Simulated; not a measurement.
# F6Bi2, PBE: a self-consistent calculation at fixed positions

Program: an electronic-structure code (development build), plane waves with its own PAW datasets. The cell is a slab in vacuum. It was generated, and needn't be a real material.

## Input

Lengths are in Å, energies in eV and positions fractional. Keys for the starting density, mixing and convergence are left out.

```yaml
crystal:
  lattice:
    - [4.164828, 0.0, 0.0]
    - [-0.023634, -4.098558, 0.0]
    - [0.0, 0.0, 16.173341]
  atoms:
    - { symbol: F, position: [0.874613, 0.640626, 0.137137] }
    - { symbol: F, position: [0.39465, 0.144438, 0.319318] }
    - { symbol: F, position: [0.363052, 0.135729, 0.137428] }
    - { symbol: F, position: [0.883642, 0.646881, 0.320588] }
    - { symbol: Bi, position: [0.878964, 0.123818, 0.043176] }
    - { symbol: Bi, position: [0.376312, 0.636579, 0.223927] }
    - { symbol: F, position: [0.374522, 0.622314, 0.045732] }
    - { symbol: F, position: [0.874829, 0.129724, 0.22854] }
kpoints:
  mp_grid: { grid: [4, 5, 1], shift: [0.5, 0.0, 0.0] }
magnetization:
  spin_polarized: false
scf:
  occupations: { method: cold, width: 0.0383 }
  lower_state_search: "off"
hamiltonian:
  pseudopotentials: { kind: paw }
  xc: pbe
basis:
  ecutwfc: 420
```

## Result

- Free energy: -29638.7810 eV per cell, -3704.8476 eV per atom (its zero depends on the PAW datasets)
- Energy extrapolated to zero smearing: -29638.7808 eV per cell
- Valence electrons: 72
- k-points at the start of the run: 10
- Spin: not polarised

Electrons near each atom are the smooth valence density's integral over a sphere (radii in Å: F 0.96, Bi 1.40). The spheres may overlap, only waves up to 11 Å⁻¹ are summed, and the values aren't ionic charges.

| Atom | Electrons |
|---|---|
| F 1 | 6.65 |
| F 2 | 6.53 |
| F 3 | 6.65 |
| F 4 | 6.52 |
| Bi 5 | 12.32 |
| Bi 6 | 12.26 |
| F 7 | 6.60 |
| F 8 | 6.56 |

Long-wave Fourier components of the smooth valence density, as its integral over the cell times exp(-iG·r), in electrons:

| h k l | d, Å | Re | Im |
|---|---|---|---|
| 0 0 1 | 16.173 | 26.8 | -50.3 |
| 0 0 2 | 8.087 | -12.8 | -19.5 |
| 0 0 3 | 5.391 | 5.81 | -0.97 |
| 1 0 0 | 4.165 | 0.19 | -0.11 |
| 0 1 0 | 4.099 | 0.60 | 0.52 |
| 0 0 4 | 4.043 | 6.34 | -13.5 |
| 1 0 1 | 4.033 | 0.57 | 3.32 |
| 1 0 -1 | 4.033 | 4.23 | -0.52 |
| 0 1 1 | 3.973 | 4.33 | -0.53 |
| 0 1 -1 | 3.973 | -0.28 | -3.10 |
| 1 0 2 | 3.703 | 4.00 | 3.26 |
| 1 0 -2 | 3.703 | 5.13 | 4.47 |
| 0 1 2 | 3.656 | 3.67 | -4.68 |
| 0 1 -2 | 3.656 | 3.53 | -4.09 |

This state isn't known to be the ground state.
